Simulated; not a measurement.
# Rh3Ta, PBE: a self-consistent calculation at fixed positions

Program: an electronic-structure code (development build), plane waves with its own PAW datasets. The cell is strained, with displaced atoms. It was generated, and needn't be a real material.

## Input

Lengths are in Å, energies in eV and positions fractional. Keys for the starting density, mixing and convergence are left out.

```yaml
crystal:
  lattice:
    - [3.915242, 0.017605, 0.006494]
    - [0.017605, 3.956247, 0.003903]
    - [0.006494, 0.003903, 3.909363]
  atoms:
    - { symbol: Rh, position: [0.974342, 0.502131, 0.476215] }
    - { symbol: Rh, position: [0.499479, 0.999128, 0.489568] }
    - { symbol: Rh, position: [0.513752, 0.493432, 0.996346] }
    - { symbol: Ta, position: [0.005241, 0.977505, 0.971229] }
kpoints:
  mp_grid: { grid: [5, 5, 5], shift: [0.5, 0.5, 0.0] }
magnetization:
  spin_polarized: false
scf:
  occupations: { method: fermi_dirac }
  lower_state_search: "off"
hamiltonian:
  pseudopotentials: { kind: paw }
  xc: pbe
basis:
  ecutwfc: 420
```

## Result

- Free energy: -29143.2149 eV per cell, -7285.8037 eV per atom (its zero depends on the PAW datasets)
- Energy extrapolated to zero smearing: -29143.1727 eV per cell
- Valence electrons: 64
- k-points at the start of the run: 63
- Spin: not polarised

Electrons near each atom are the smooth valence density's integral over a sphere (radii in Å: Rh 1.40, Ta 1.40). The spheres may overlap, only waves up to 11 Å⁻¹ are summed, and the values aren't ionic charges.

| Atom | Electrons |
|---|---|
| Rh 1 | 16.43 |
| Rh 2 | 16.42 |
| Rh 3 | 16.42 |
| Ta 4 | 11.19 |

Long-wave Fourier components of the smooth valence density, as its integral over the cell times exp(-iG·r), in electrons:

| h k l | d, Å | Re | Im |
|---|---|---|---|
| 0 1 0 | 3.956 | -4.48 | 0.93 |
| 1 0 0 | 3.915 | -4.52 | 2.84 |
| 0 0 1 | 3.909 | -4.37 | -0.92 |
| 1 1 0 | 2.795 | -4.04 | -1.36 |
| 0 1 1 | 2.783 | -4.44 | 1.90 |
| 0 1 -1 | 2.778 | -4.20 | -1.44 |
| 1 0 1 | 2.771 | -3.67 | -0.85 |
| 1 -1 0 | 2.770 | -4.10 | -4.01 |
| 1 0 -1 | 2.762 | -4.16 | -0.88 |
| 1 1 1 | 2.278 | 27.7 | 3.99 |
| 1 1 -1 | 2.270 | 28.1 | -1.32 |
| 1 -1 1 | 2.261 | 27.5 | 2.22 |
| 1 -1 -1 | 2.259 | 27.6 | -3.01 |
| 0 2 0 | 1.978 | 22.7 | 1.36 |

This state isn't known to be the ground state.
